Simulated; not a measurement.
# Fe4Sn8, PBE: a self-consistent calculation at fixed positions

Program: an electronic-structure code (development build), plane waves with its own PAW datasets. The cell is a known structure type with other elements put in, then strained and with its atoms displaced. It was generated, and needn't be a real material.

## Input

Lengths are in Å, energies in eV and positions fractional. Keys for the starting density, mixing and convergence are left out.

```yaml
crystal:
  lattice:
    - [0.015498, 5.25501, -0.000141]
    - [0.024597, -2.627745, 9.027654]
    - [4.641592, 2.640974, 0.01644]
  atoms:
    - { symbol: Fe, position: [0.13035, 0.254993, 0.000836] }
    - { symbol: Fe, position: [0.874123, 0.751128, 0.999507] }
    - { symbol: Fe, position: [0.126548, 0.246958, 0.493598] }
    - { symbol: Fe, position: [0.377607, 0.752148, 0.508643] }
    - { symbol: Sn, position: [0.41451, 0.835402, 0.005594] }
    - { symbol: Sn, position: [0.583955, 0.160303, 0.003952] }
    - { symbol: Sn, position: [0.830088, 0.658159, 0.499697] }
    - { symbol: Sn, position: [0.669299, 0.328612, 0.480902] }
    - { symbol: Sn, position: [0.826299, 0.004147, 0.344253] }
    - { symbol: Sn, position: [0.167455, 0.999607, 0.667718] }
    - { symbol: Sn, position: [0.415411, 0.499287, 0.166387] }
    - { symbol: Sn, position: [0.077761, 0.502281, 0.834328] }
kpoints:
  mp_grid: { grid: [4, 2, 4], shift: [0.0, 0.5, 0.0] }
magnetization:
  spin_polarized: false
scf:
  occupations: { method: fermi_dirac }
  lower_state_search: "off"
hamiltonian:
  pseudopotentials: { kind: paw }
  xc: pbe
basis:
  ecutwfc: 420
```

## Result

- Free energy: -66114.1114 eV per cell, -5509.5093 eV per atom (its zero depends on the PAW datasets)
- Energy extrapolated to zero smearing: -66113.8724 eV per cell
- Valence electrons: 176
- k-points at the start of the run: 16
- Spin: not polarised

Electrons near each atom are the smooth valence density's integral over a sphere (radii in Å: Fe 1.40, Sn 1.40). The spheres may overlap, only waves up to 11 Å⁻¹ are summed, and the values aren't ionic charges.

| Atom | Electrons |
|---|---|
| Fe 1 | 15.80 |
| Fe 2 | 15.79 |
| Fe 3 | 15.82 |
| Fe 4 | 15.80 |
| Sn 5 | 12.34 |
| Sn 6 | 12.34 |
| Sn 7 | 12.32 |
| Sn 8 | 12.35 |
| Sn 9 | 12.35 |
| Sn 10 | 12.35 |
| Sn 11 | 12.34 |
| Sn 12 | 12.34 |

Long-wave Fourier components of the smooth valence density, as the integral over the cell of the density times exp(-iG·r), in electrons:

| h k l | d, Å | Re | Im |
|---|---|---|---|
| 0 1 0 | 9.027 | 0.46 | -0.54 |
| 0 0 1 | 4.634 | -0.39 | -1.39 |
| 0 2 0 | 4.514 | -31.9 | -0.91 |
| 1 0 1 | 4.446 | 12.3 | 11.2 |
| 1 -1 1 | 4.438 | 11.0 | -11.2 |
| 1 -1 0 | 4.425 | 9.89 | 11.5 |
| 1 0 0 | 4.417 | 10.7 | -11.1 |
| 0 1 1 | 4.134 | -3.41 | 1.41 |
| 0 1 -1 | 4.110 | 2.09 | 0.01 |
| 1 1 1 | 3.652 | -9.42 | 9.53 |
| 1 -2 0 | 3.641 | -10.0 | 9.63 |
| 1 -2 1 | 3.640 | -10.0 | -9.27 |
| 1 1 0 | 3.628 | -9.89 | -8.84 |
| 0 2 1 | 3.245 | 0.75 | 2.75 |

This state isn't known to be the ground state. Spin polarisation was switched off, and a magnetic state may lie much lower.
